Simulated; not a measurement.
# BiRb2SrF6, PBEsol: a self-consistent calculation at fixed positions

Program: an electronic-structure code (development build), plane waves with its own PAW datasets. The cell is a slab in vacuum. It was generated, and needn't be a real material.

## Input

Lengths are in Å, energies in eV and positions fractional. Keys for the starting density, mixing and convergence are left out.

```yaml
crystal:
  lattice:
    - [6.461367, 0.0, 0.0]
    - [3.218898, -5.589004, 0.0]
    - [0.0, 0.0, 20.85346137]
  atoms:
    - { symbol: Bi, position: [0.132331, 0.128386, 0.48891896] }
    - { symbol: Rb, position: [0.430022, 0.467551, 0.54092185] }
    - { symbol: Rb, position: [0.802795, 0.779256, 0.40760619] }
    - { symbol: Sr, position: [0.826198, 0.75447, 0.59239381] }
    - { symbol: F, position: [0.273733, 0.317959, 0.41649678] }
    - { symbol: F, position: [0.437151, 0.950252, 0.53039132] }
    - { symbol: F, position: [0.918988, 0.994023, 0.53346945] }
    - { symbol: F, position: [0.792745, 0.315959, 0.42125533] }
    - { symbol: F, position: [0.961065, 0.470433, 0.52490871] }
    - { symbol: F, position: [0.338781, 0.774997, 0.41636869] }
kpoints:
  mp_grid: { grid: [3, 3, 1], shift: [0.0, 0.0, 0.0] }
magnetization:
  spin_polarized: false
scf:
  occupations: { method: fermi_dirac }
  lower_state_search: "off"
hamiltonian:
  pseudopotentials: { kind: paw }
  xc: pbesol
efield:
  axis: 3
  dipole_correction: true
basis:
  ecutwfc: 420
```

## Result

- Free energy: -26975.4482 eV per cell, -2697.5448 eV per atom (its zero depends on the PAW datasets)
- Energy extrapolated to zero smearing: -26975.4017 eV per cell
- Valence electrons: 85
- k-points at the start of the run: 5
- Spin: not polarised

Electrons near each atom are the smooth valence density's integral over a sphere (radii in Å: Bi 1.40, Rb 1.40, Sr 1.40, F 0.96). The spheres may overlap, only waves up to 11 Å⁻¹ are summed, and the values aren't ionic charges.

| Atom | Electrons |
|---|---|
| Bi 1 | 12.98 |
| Rb 2 | 7.44 |
| Rb 3 | 7.43 |
| Sr 4 | 8.14 |
| F 5 | 6.61 |
| F 6 | 6.79 |
| F 7 | 6.72 |
| F 8 | 6.62 |
| F 9 | 6.78 |
| F 10 | 6.60 |

Long-wave Fourier components of the smooth valence density, as its integral over the cell times exp(-iG·r), in electrons:

| h k l | d, Å | Re | Im |
|---|---|---|---|
| 0 0 1 | 20.854 | -77.5 | -4.88 |
| 0 0 2 | 10.427 | 57.7 | 7.78 |
| 0 0 3 | 6.951 | -32.8 | -6.87 |
| 1 0 0 | 5.599 | 10.7 | -2.31 |
| 0 1 0 | 5.589 | 4.90 | -0.46 |
| 1 1 0 | 5.589 | -8.32 | -9.43 |
| 1 0 1 | 5.408 | -13.7 | 4.48 |
| 1 0 -1 | 5.408 | -6.73 | 2.31 |
| 0 1 1 | 5.399 | -8.77 | 2.97 |
| 0 1 -1 | 5.399 | -1.67 | 1.09 |
| 1 1 1 | 5.398 | 3.11 | 8.10 |
| 1 1 -1 | 5.398 | 10.8 | 11.8 |
| 0 0 4 | 5.213 | 10.0 | 1.54 |
| 1 0 2 | 4.933 | 14.9 | -7.68 |

This state isn't known to be the ground state.
